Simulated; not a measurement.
# C2HgN2Se2, PBE: a self-consistent calculation at fixed positions

Program: an electronic-structure code (development build), plane waves with its own PAW datasets. The cell is a known structure type with other elements put in, then strained and with its atoms displaced. It was generated, and needn't be a real material.

## Input

Lengths are in Å, energies in eV and positions fractional. Keys for the starting density, mixing and convergence are left out.

```yaml
crystal:
  lattice:
    - [-0.005892, 4.317726, 0.0362]
    - [5.631984, -2.166791, -0.069366]
    - [0.673257, -0.058251, -6.7516]
  atoms:
    - { symbol: C, position: [0.309613, 0.517417, 0.775597] }
    - { symbol: C, position: [0.741514, 0.511568, 0.22337] }
    - { symbol: Hg, position: [0.029415, 0.025682, 0.982436] }
    - { symbol: "N", position: [0.331122, 0.711218, 0.844706] }
    - { symbol: "N", position: [0.624438, 0.272204, 0.177539] }
    - { symbol: Se, position: [0.149707, 0.238933, 0.694322] }
    - { symbol: Se, position: [0.846568, 0.784393, 0.331977] }
kpoints:
  mp_grid: { grid: [5, 3, 3], shift: [0.5, 0.5, 0.5] }
magnetization:
  spin_polarized: false
scf:
  occupations: { method: fermi_dirac }
  lower_state_search: "off"
hamiltonian:
  pseudopotentials: { kind: paw }
  xc: pbe
basis:
  ecutwfc: 420
```

## Result

- Free energy: -26015.3782 eV per cell, -3716.4826 eV per atom (its zero depends on the PAW datasets)
- Energy extrapolated to zero smearing: -26015.3782 eV per cell
- Valence electrons: 70
- k-points at the start of the run: 23
- Spin: not polarised

Electrons near each atom are the smooth valence density's integral over a sphere (radii in Å: C 1.06, Hg 1.40, N 1.02, Se 1.40). The spheres may overlap, only waves up to 11 Å⁻¹ are summed, and the values aren't ionic charges.

| Atom | Electrons |
|---|---|
| C 1 | 4.48 |
| C 2 | 4.00 |
| Hg 3 | 18.72 |
| N 4 | 4.98 |
| N 5 | 4.72 |
| Se 6 | 15.73 |
| Se 7 | 15.23 |

Long-wave Fourier components of the smooth valence density, as its integral over the cell times exp(-iG·r), in electrons:

| h k l | d, Å | Re | Im |
|---|---|---|---|
| 0 0 1 | 6.745 | 11.5 | 2.61 |
| 0 1 0 | 5.596 | 12.5 | -2.56 |
| 0 1 1 | 4.556 | 28.8 | -4.01 |
| 0 1 -1 | 4.094 | -4.52 | -3.49 |
| 1 -1 0 | 4.029 | 33.0 | 1.01 |
| 1 0 0 | 4.027 | 23.3 | -3.14 |
| 1 -1 -1 | 3.546 | 22.4 | -1.62 |
| 1 0 1 | 3.493 | 33.1 | -2.35 |
| 1 0 -1 | 3.422 | -21.7 | -6.85 |
| 1 -1 1 | 3.379 | -16.3 | 1.38 |
| 0 0 2 | 3.372 | -9.95 | 5.99 |
| 0 1 2 | 3.037 | -6.37 | 5.20 |
| 1 -2 0 | 2.824 | 9.68 | 0.72 |
| 1 1 0 | 2.821 | 2.46 | -2.31 |

This state isn't known to be the ground state.
